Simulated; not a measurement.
# F6CuRb2K, PBE: a self-consistent calculation at fixed positions

Program: an electronic-structure code (development build), plane waves with its own PAW datasets. The cell is a known structure type with other elements put in, at an estimated volume. It was generated, and needn't be a real material.

## Input

Lengths are in Å, energies in eV and positions fractional. Keys for the starting density, mixing and convergence are left out.

```yaml
crystal:
  lattice:
    - [0.0, 4.44543959, 4.44543959]
    - [4.44543959, 0.0, 4.44543959]
    - [4.44543959, 4.44543959, 0.0]
  atoms:
    - { symbol: F, position: [0.7807, 0.2193, 0.2193], spin: 0.0 }
    - { symbol: F, position: [0.2193, 0.7807, 0.2193], spin: 0.0 }
    - { symbol: F, position: [0.2193, 0.7807, 0.7807], spin: 0.0 }
    - { symbol: F, position: [0.7807, 0.2193, 0.7807], spin: 0.0 }
    - { symbol: F, position: [0.2193, 0.2193, 0.7807], spin: 0.0 }
    - { symbol: F, position: [0.7807, 0.7807, 0.2193], spin: 0.0 }
    - { symbol: Cu, position: [0.0, 0.0, 0.0], spin: 1.0 }
    - { symbol: Rb, position: [0.25, 0.25, 0.25], spin: 0.0 }
    - { symbol: Rb, position: [0.75, 0.75, 0.75], spin: 0.0 }
    - { symbol: K, position: [0.5, 0.5, 0.5], spin: 0.0 }
kpoints:
  mp_grid: { grid: [4, 4, 4], shift: [0.0, 0.0, 0.0] }
magnetization:
  spin_polarized: true
  magnetic_field: 76.04
scf:
  occupations: { method: gaussian, width: 0.0177 }
hamiltonian:
  pseudopotentials: { kind: paw }
  xc: pbe
basis:
  ecutwfc: 420
```

## Result

- Free energy: -19554.1799 eV per cell, -1955.4180 eV per atom (its zero depends on the PAW datasets)
- Energy extrapolated to zero smearing: -19554.1799 eV per cell
- Valence electrons: 88
- k-points at the start of the run: 8
- Spin: collinear
- Total spin moment of the cell: about 2.0 μB

Electrons near each atom are the smooth valence density's integral over a sphere (radii in Å: F 0.96, Cu 1.40, Rb 1.40, K 1.40). The spheres may overlap, only waves up to 11 Å⁻¹ are summed, and the values aren't ionic charges. The spin moments are the program's own, from other spheres that don't overlap.

| Atom | Electrons | Spin moment, μB |
|---|---|---|
| F 1 | 6.67 | 0.14 |
| F 2 | 6.67 | 0.14 |
| F 3 | 6.67 | 0.14 |
| F 4 | 6.67 | 0.14 |
| F 5 | 6.67 | 0.14 |
| F 6 | 6.67 | 0.14 |
| Cu 7 | 19.03 | 1.10 |
| Rb 8 | 7.43 | 0.00 |
| Rb 9 | 7.43 | 0.00 |
| K 10 | 7.95 | 0.01 |

Long-wave Fourier components of the smooth valence density, as its integral over the cell times exp(-iG·r), in electrons:

| h k l | d, Å | Re | Im |
|---|---|---|---|
| 0 0 1 | 5.133 | 17.3 | 0.00 |
| 0 1 0 | 5.133 | 17.3 | 0.00 |
| 1 0 0 | 5.133 | 17.3 | 0.00 |
| 1 1 1 | 5.133 | 17.3 | 0.00 |
| 0 1 1 | 4.445 | 24.5 | 0.00 |
| 1 0 1 | 4.445 | 24.5 | 0.00 |
| 1 1 0 | 4.445 | 24.5 | 0.00 |
| 0 1 -1 | 3.143 | 19.0 | 0.00 |
| 1 0 -1 | 3.143 | 19.0 | 0.00 |
| 1 1 2 | 3.143 | 19.0 | 0.00 |
| 1 -1 0 | 3.143 | 19.0 | 0.00 |
| 1 2 1 | 3.143 | 19.0 | 0.00 |
| 2 1 1 | 3.143 | 19.0 | 0.00 |
| 0 1 2 | 2.681 | 7.26 | 0.00 |

This state isn't known to be the ground state.
